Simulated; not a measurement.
# CsS3Zn4, r2SCAN: a self-consistent calculation at fixed positions

Program: an electronic-structure code (development build), plane waves with its own PAW datasets. The cell is a known structure type with other elements put in, at an estimated volume. It was generated, and needn't be a real material.

## Input

Lengths are in Å, energies in eV and positions fractional. Keys for the starting density, mixing and convergence are left out.

```yaml
crystal:
  lattice:
    - [4.121326, 0.0, 0.0]
    - [0.0, 4.121326, 0.0]
    - [0.0, 0.0, 10.423717]
  atoms:
    - { symbol: Cs, position: [0.0, 0.0, 0.5] }
    - { symbol: S, position: [0.5, 0.5, 0.27771] }
    - { symbol: S, position: [0.5, 0.5, 0.72229] }
    - { symbol: S, position: [0.0, 0.0, 0.0] }
    - { symbol: Zn, position: [0.0, 0.5, 0.15339] }
    - { symbol: Zn, position: [0.5, 0.0, 0.15339] }
    - { symbol: Zn, position: [0.0, 0.5, 0.84661] }
    - { symbol: Zn, position: [0.5, 0.0, 0.84661] }
kpoints:
  mp_grid: { grid: [5, 5, 2], shift: [0.5, 0.5, 0.0] }
magnetization:
  spin_polarized: false
scf:
  occupations: { method: gaussian, width: 0.0775 }
  lower_state_search: "off"
hamiltonian:
  pseudopotentials: { kind: paw }
  xc: r2scan
basis:
  ecutwfc: 500
```

## Result

- Free energy: -21708.2642 eV per cell, -2713.5330 eV per atom (its zero depends on the PAW datasets)
- Energy extrapolated to zero smearing: -21708.2573 eV per cell
- Valence electrons: 75
- k-points at the start of the run: 12
- Spin: not polarised

Electrons near each atom are the smooth valence density's integral over a sphere (radii in Å: Cs 1.40, S 1.32, Zn 1.40). The spheres may overlap, only waves up to 11 Å⁻¹ are summed, and the values aren't ionic charges.

| Atom | Electrons |
|---|---|
| Cs 1 | 6.68 |
| S 2 | 5.40 |
| S 3 | 5.40 |
| S 4 | 5.37 |
| Zn 5 | 11.23 |
| Zn 6 | 11.23 |
| Zn 7 | 11.23 |
| Zn 8 | 11.23 |

Long-wave Fourier components of the smooth valence density, as its integral over the cell times exp(-iG·r), in electrons:

| h k l | d, Å | Re | Im |
|---|---|---|---|
| 0 0 1 | 10.424 | 22.0 | 0.00 |
| 0 0 2 | 5.212 | -12.7 | 0.00 |
| 0 1 0 | 4.121 | 0.77 | 0.00 |
| 1 0 0 | 4.121 | 0.77 | 0.00 |
| 0 1 1 | 3.833 | 0.55 | 0.00 |
| 0 1 -1 | 3.833 | 0.55 | 0.00 |
| 1 0 1 | 3.833 | 0.55 | 0.00 |
| 1 0 -1 | 3.833 | 0.55 | 0.00 |
| 0 0 3 | 3.475 | -32.3 | 0.00 |
| 0 1 2 | 3.233 | 12.0 | 0.00 |
| 0 1 -2 | 3.233 | 12.0 | 0.00 |
| 1 0 2 | 3.233 | 12.0 | 0.00 |
| 1 0 -2 | 3.233 | 12.0 | 0.00 |
| 1 1 0 | 2.914 | -22.9 | 0.00 |

This state isn't known to be the ground state.
